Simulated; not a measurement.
# Cs2NaVCl6, PBE: a self-consistent calculation at fixed positions

Program: an electronic-structure code (development build), plane waves with its own PAW datasets. The cell is strained, with displaced atoms. It was generated, and needn't be a real material.

## Input

Lengths are in Å, energies in eV and positions fractional. Keys for the starting density, mixing and convergence are left out.

```yaml
crystal:
  lattice:
    - [0.005974, 5.138931, 5.144802]
    - [5.152291, 0.011134, 5.139643]
    - [5.173311, 5.154791, -0.009886]
  atoms:
    - { symbol: Cs, position: [0.247278, 0.265466, 0.243103] }
    - { symbol: Cs, position: [0.752733, 0.744027, 0.756362] }
    - { symbol: Na, position: [0.500272, 0.506342, 0.495827] }
    - { symbol: V, position: [0.999093, 0.997317, 0.002568] }
    - { symbol: Cl, position: [0.232975, 0.76183, 0.773543] }
    - { symbol: Cl, position: [0.761735, 0.230426, 0.771595] }
    - { symbol: Cl, position: [0.770831, 0.232262, 0.223985] }
    - { symbol: Cl, position: [0.233394, 0.770737, 0.237498] }
    - { symbol: Cl, position: [0.765325, 0.770111, 0.234161] }
    - { symbol: Cl, position: [0.230627, 0.227451, 0.770957] }
kpoints:
  mp_grid: { grid: [3, 3, 3], shift: [0.5, 0.5, 0.5] }
magnetization:
  spin_polarized: false
scf:
  occupations: { method: fermi_dirac }
  lower_state_search: "off"
hamiltonian:
  pseudopotentials: { kind: paw }
  xc: pbe
basis:
  ecutwfc: 420
```

## Result

- Free energy: -22233.7041 eV per cell, -2223.3704 eV per atom (its zero depends on the PAW datasets)
- Energy extrapolated to zero smearing: -22233.5234 eV per cell
- Valence electrons: 82
- k-points at the start of the run: 14
- Spin: not polarised

Electrons near each atom are the smooth valence density's integral over a sphere (radii in Å: Cs 1.40, Na 1.40, V 1.40, Cl 1.28). The spheres may overlap, only waves up to 11 Å⁻¹ are summed, and the values aren't ionic charges.

| Atom | Electrons |
|---|---|
| Cs 1 | 6.69 |
| Cs 2 | 6.69 |
| Na 3 | 8.27 |
| V 4 | 12.13 |
| Cl 5 | 6.25 |
| Cl 6 | 6.24 |
| Cl 7 | 6.26 |
| Cl 8 | 6.25 |
| Cl 9 | 6.26 |
| Cl 10 | 6.25 |

Long-wave Fourier components of the smooth valence density, as the integral over the cell of the density times exp(-iG·r), in electrons:

| h k l | d, Å | Re | Im |
|---|---|---|---|
| 0 0 1 | 5.964 | 8.26 | -0.42 |
| 1 1 1 | 5.949 | 7.20 | 0.21 |
| 1 0 0 | 5.940 | 7.20 | 0.08 |
| 0 1 0 | 5.932 | 6.53 | 0.56 |
| 0 1 1 | 5.160 | 18.2 | -0.51 |
| 1 1 0 | 5.147 | 18.2 | 0.25 |
| 1 0 1 | 5.141 | 18.1 | 0.12 |
| 1 1 2 | 3.651 | 16.2 | -0.13 |
| 1 0 -1 | 3.649 | 16.3 | 0.30 |
| 0 1 -1 | 3.639 | 16.1 | -0.76 |
| 1 2 1 | 3.639 | 16.2 | -1.24 |
| 2 1 1 | 3.636 | 16.1 | -0.35 |
| 1 -1 0 | 3.632 | 16.1 | 0.57 |
| 0 1 2 | 3.117 | 0.04 | -0.38 |

This state isn't known to be the ground state.
